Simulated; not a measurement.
# Pb2Pd4Gd4, r2SCAN +U: a self-consistent calculation at fixed positions

Program: an electronic-structure code (development build), plane waves with its own PAW datasets. The cell is strained, with displaced atoms. It was generated, and needn't be a real material.

## Input

Lengths are in Å, energies in eV and positions fractional. Keys for the starting density, mixing and convergence are left out.

```yaml
crystal:
  lattice:
    - [7.754519, -0.017271, 0.189649]
    - [-0.017271, 7.845255, -0.190301]
    - [0.090664, -0.090975, 3.70772]
  atoms:
    - { symbol: Pb, position: [0.988665, 0.99116, 0.995043] }
    - { symbol: Pb, position: [0.489008, 0.502623, 0.993523] }
    - { symbol: Pd, position: [0.370646, 0.878007, 0.991145], spin: 1.0 }
    - { symbol: Pd, position: [0.110372, 0.378477, 0.996356], spin: 1.0 }
    - { symbol: Pd, position: [0.627275, 0.130995, 0.996586], spin: 1.0 }
    - { symbol: Pd, position: [0.867227, 0.629944, 0.993825], spin: 1.0 }
    - { symbol: Gd, position: [0.188956, 0.677125, 0.500104], spin: 7.0 }
    - { symbol: Gd, position: [0.324221, 0.161666, 0.535785], spin: 7.0 }
    - { symbol: Gd, position: [0.826911, 0.329041, 0.459344], spin: 7.0 }
    - { symbol: Gd, position: [0.663535, 0.822283, 0.500997], spin: 7.0 }
kpoints:
  mp_grid: { grid: [3, 3, 5], shift: [0.5, 0.0, 0.0] }
magnetization:
  spin_polarized: true
scf:
  occupations: { method: fermi_dirac }
hamiltonian:
  pseudopotentials: { kind: paw }
  xc: r2scan
  hubbard:
    projectors: all-electron-ortho-atomic
    sites: [{ species: Pd, l: d, u_eff: 2.8 }]
basis:
  ecutwfc: 500
```

## Result

- Free energy: -89174.4113 eV per cell, -8917.4411 eV per atom (its zero depends on the PAW datasets)
- Energy extrapolated to zero smearing: -89174.3176 eV per cell
- Valence electrons: 172
- k-points at the start of the run: 23
- Spin: collinear
- Total spin moment of the cell: about 29.3 μB

Electrons near each atom are the smooth valence density's integral over a sphere (radii in Å: Pb 1.40, Pd 1.40, Gd 1.40). The spheres may overlap, only waves up to 11 Å⁻¹ are summed, and the values aren't ionic charges. The spin moments are the program's own, from other spheres that don't overlap.

| Atom | Electrons | Spin moment, μB |
|---|---|---|
| Pb 1 | 12.13 | -0.01 |
| Pb 2 | 12.15 | -0.02 |
| Pd 3 | 17.57 | 0.00 |
| Pd 4 | 17.49 | -0.01 |
| Pd 5 | 17.49 | -0.01 |
| Pd 6 | 17.48 | -0.01 |
| Gd 7 | 15.71 | 7.07 |
| Gd 8 | 15.69 | 7.09 |
| Gd 9 | 15.72 | 7.05 |
| Gd 10 | 15.72 | 7.06 |

Long-wave Fourier components of the smooth valence density, as its integral over the cell times exp(-iG·r), in electrons:

| h k l | d, Å | Re | Im |
|---|---|---|---|
| 0 1 0 | 7.838 | 0.62 | 1.95 |
| 1 0 0 | 7.747 | -1.13 | 0.30 |
| 1 -1 0 | 5.517 | -23.1 | 0.73 |
| 1 1 0 | 5.503 | -19.2 | -3.25 |
| 0 2 0 | 3.919 | -9.68 | -0.01 |
| 2 0 0 | 3.874 | -10.6 | 3.36 |
| 0 0 1 | 3.701 | 24.5 | 2.26 |
| 1 -2 0 | 3.501 | -1.67 | -6.26 |
| 1 2 0 | 3.493 | 2.88 | 1.07 |
| 2 -1 0 | 3.476 | 3.30 | 3.22 |
| 2 1 0 | 3.469 | -4.94 | -2.55 |
| 0 1 -1 | 3.411 | 0.24 | -3.62 |
| 1 0 1 | 3.405 | 7.22 | -0.51 |
| 0 1 1 | 3.286 | -1.56 | 1.97 |

This state isn't known to be the ground state.
